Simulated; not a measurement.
# Cs3Cl6Sc, HSE06: a self-consistent calculation at fixed positions

Program: an electronic-structure code (development build), plane waves with its own PAW datasets. The cell is strained, with displaced atoms. It was generated, and needn't be a real material.

## Input

Lengths are in Å, energies in eV and positions fractional. Keys for the starting density, mixing and convergence are left out.

```yaml
crystal:
  lattice:
    - [-0.110797, 5.627623, 5.580123]
    - [5.407786, 0.155111, 5.314215]
    - [5.686581, 5.640511, -0.123685]
  atoms:
    - { symbol: Cs, position: [0.245322, 0.246758, 0.245856] }
    - { symbol: Cs, position: [0.743646, 0.748278, 0.745002] }
    - { symbol: Cs, position: [0.493041, 0.508566, 0.498969] }
    - { symbol: Cl, position: [0.24981, 0.761245, 0.759272] }
    - { symbol: Cl, position: [0.760493, 0.229771, 0.768244] }
    - { symbol: Cl, position: [0.74651, 0.240386, 0.249996] }
    - { symbol: Cl, position: [0.240723, 0.771279, 0.228171] }
    - { symbol: Cl, position: [0.759919, 0.767959, 0.244033] }
    - { symbol: Cl, position: [0.237253, 0.232686, 0.766708] }
    - { symbol: Sc, position: [0.997434, 0.993454, 0.003564] }
kpoints:
  mp_grid: { grid: [2, 2, 2], shift: [0, 0, 0] }
magnetization:
  spin_polarized: false
scf:
  occupations: { method: gaussian, width: 0.0106 }
hamiltonian:
  pseudopotentials: { kind: paw }
  xc: hse06
basis:
  ecutwfc: 420
```

## Result

The hybrid ran on the mesh above. Its free energy and density were then corrected to a 3×3×3 mesh, by adding the change that a PBE run showed between the two meshes.

- Free energy: -25664.0818 eV per cell, -2566.4082 eV per atom (its zero depends on the PAW datasets)
- Valence electrons: 80
- k-points at the start of the run: 8
- Spin: not polarised

Electrons near each atom are the smooth valence density's integral over a sphere (radii in Å: Cs 1.40, Cl 1.28, Sc 1.40). The spheres may overlap, only waves up to 11 Å⁻¹ are summed, and the values aren't ionic charges.

| Atom | Electrons |
|---|---|
| Cs 1 | 6.67 |
| Cs 2 | 6.67 |
| Cs 3 | 6.83 |
| Cl 4 | 6.25 |
| Cl 5 | 6.24 |
| Cl 6 | 6.24 |
| Cl 7 | 6.25 |
| Cl 8 | 6.26 |
| Cl 9 | 6.25 |
| Sc 10 | 9.16 |

Long-wave Fourier components of the smooth valence density, as its integral over the cell times exp(-iG·r), in electrons:

| h k l | d, Å | Re | Im |
|---|---|---|---|
| 0 0 1 | 6.569 | 5.07 | -0.26 |
| 1 0 0 | 6.553 | 3.76 | -0.15 |
| 1 1 1 | 6.379 | 5.73 | 0.24 |
| 0 1 0 | 6.145 | 6.13 | 0.68 |
| 0 1 1 | 5.590 | 14.4 | -0.61 |
| 1 0 1 | 5.553 | 14.6 | -1.12 |
| 1 1 0 | 5.497 | 14.5 | -0.27 |
| 1 0 -1 | 4.066 | 12.0 | -0.44 |
| 1 1 2 | 4.003 | 11.9 | 0.88 |
| 2 1 1 | 3.961 | 11.7 | 1.67 |
| 1 -1 0 | 3.879 | 11.5 | 0.38 |
| 0 1 -1 | 3.854 | 11.7 | 0.14 |
| 1 2 1 | 3.788 | 11.4 | 1.65 |
| 0 1 2 | 3.453 | 3.15 | 0.21 |

This state isn't known to be the ground state.
